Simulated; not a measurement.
# S4Yb2Na2, r2SCAN: a self-consistent calculation at fixed positions

Program: an electronic-structure code (development build), plane waves with its own PAW datasets. The cell is strained, with displaced atoms. It was generated, and needn't be a real material.

## Input

Lengths are in Å, energies in eV and positions fractional. Keys for the starting density, mixing and convergence are left out.

```yaml
crystal:
  lattice:
    - [6.120257, 3.447153, -0.1715]
    - [-1.957858, 3.304731, -0.012233]
    - [1.904308, 1.046576, 6.78442]
  atoms:
    - { symbol: S, position: [0.223465, 0.515114, 0.773807], spin: 0.0 }
    - { symbol: S, position: [0.768477, 0.967397, 0.78435], spin: 0.0 }
    - { symbol: S, position: [0.239605, 0.021284, 0.249813], spin: 0.0 }
    - { symbol: S, position: [0.754453, 0.503864, 0.205181], spin: 0.0 }
    - { symbol: Yb, position: [0.012075, 0.993361, 0.968172], spin: 1.0 }
    - { symbol: Yb, position: [0.509499, 0.52316, 0.018286], spin: 1.0 }
    - { symbol: Na, position: [0.000928, 0.489077, 0.505015], spin: 0.0 }
    - { symbol: Na, position: [0.504955, 0.004287, 0.487363], spin: 0.0 }
kpoints:
  mp_grid: { grid: [3, 5, 3], shift: [0.0, 0.5, 0.5] }
magnetization:
  spin_polarized: true
scf:
  occupations: { method: gaussian, width: 0.1559 }
hamiltonian:
  pseudopotentials: { kind: paw }
  xc: r2scan
basis:
  ecutwfc: 500
```

## Result

- Free energy: -34226.2849 eV per cell, -4278.2856 eV per atom (its zero depends on the PAW datasets)
- Energy extrapolated to zero smearing: -34226.2650 eV per cell
- Valence electrons: 90
- k-points at the start of the run: 23
- Spin: collinear
- Total spin moment of the cell: about 1.9 μB

Electrons near each atom are the smooth valence density's integral over a sphere (radii in Å: S 1.32, Yb 1.40, Na 1.40). The spheres may overlap, only waves up to 11 Å⁻¹ are summed, and the values aren't ionic charges. The spin moments are the program's own, from other spheres that don't overlap.

| Atom | Electrons | Spin moment, μB |
|---|---|---|
| S 1 | 5.44 | 0.06 |
| S 2 | 5.46 | 0.07 |
| S 3 | 5.32 | 0.10 |
| S 4 | 5.43 | 0.09 |
| Yb 5 | 22.04 | 0.79 |
| Yb 6 | 21.92 | 0.71 |
| Na 7 | 8.27 | 0.00 |
| Na 8 | 8.20 | 0.00 |

Long-wave Fourier components of the smooth valence density, as its integral over the cell times exp(-iG·r), in electrons:

| h k l | d, Å | Re | Im |
|---|---|---|---|
| 0 0 1 | 6.835 | 29.9 | 1.43 |
| 1 0 0 | 6.741 | 2.00 | -0.12 |
| 1 0 1 | 5.662 | 0.27 | 9.58 |
| 1 0 -1 | 4.240 | -0.36 | -6.67 |
| 0 1 0 | 3.840 | 0.07 | 3.51 |
| 1 0 2 | 3.467 | 0.07 | 10.2 |
| 2 0 1 | 3.430 | 18.5 | -2.81 |
| 0 0 2 | 3.418 | 34.8 | 4.11 |
| 2 0 0 | 3.370 | 35.6 | -5.80 |
| 1 -1 0 | 3.364 | 21.5 | -0.20 |
| 0 1 -1 | 3.358 | 0.40 | -0.37 |
| 0 1 1 | 3.338 | -1.93 | 8.54 |
| 1 1 0 | 3.310 | 19.3 | -4.12 |
| 1 -1 1 | 3.211 | 36.0 | 0.47 |

This state isn't known to be the ground state.
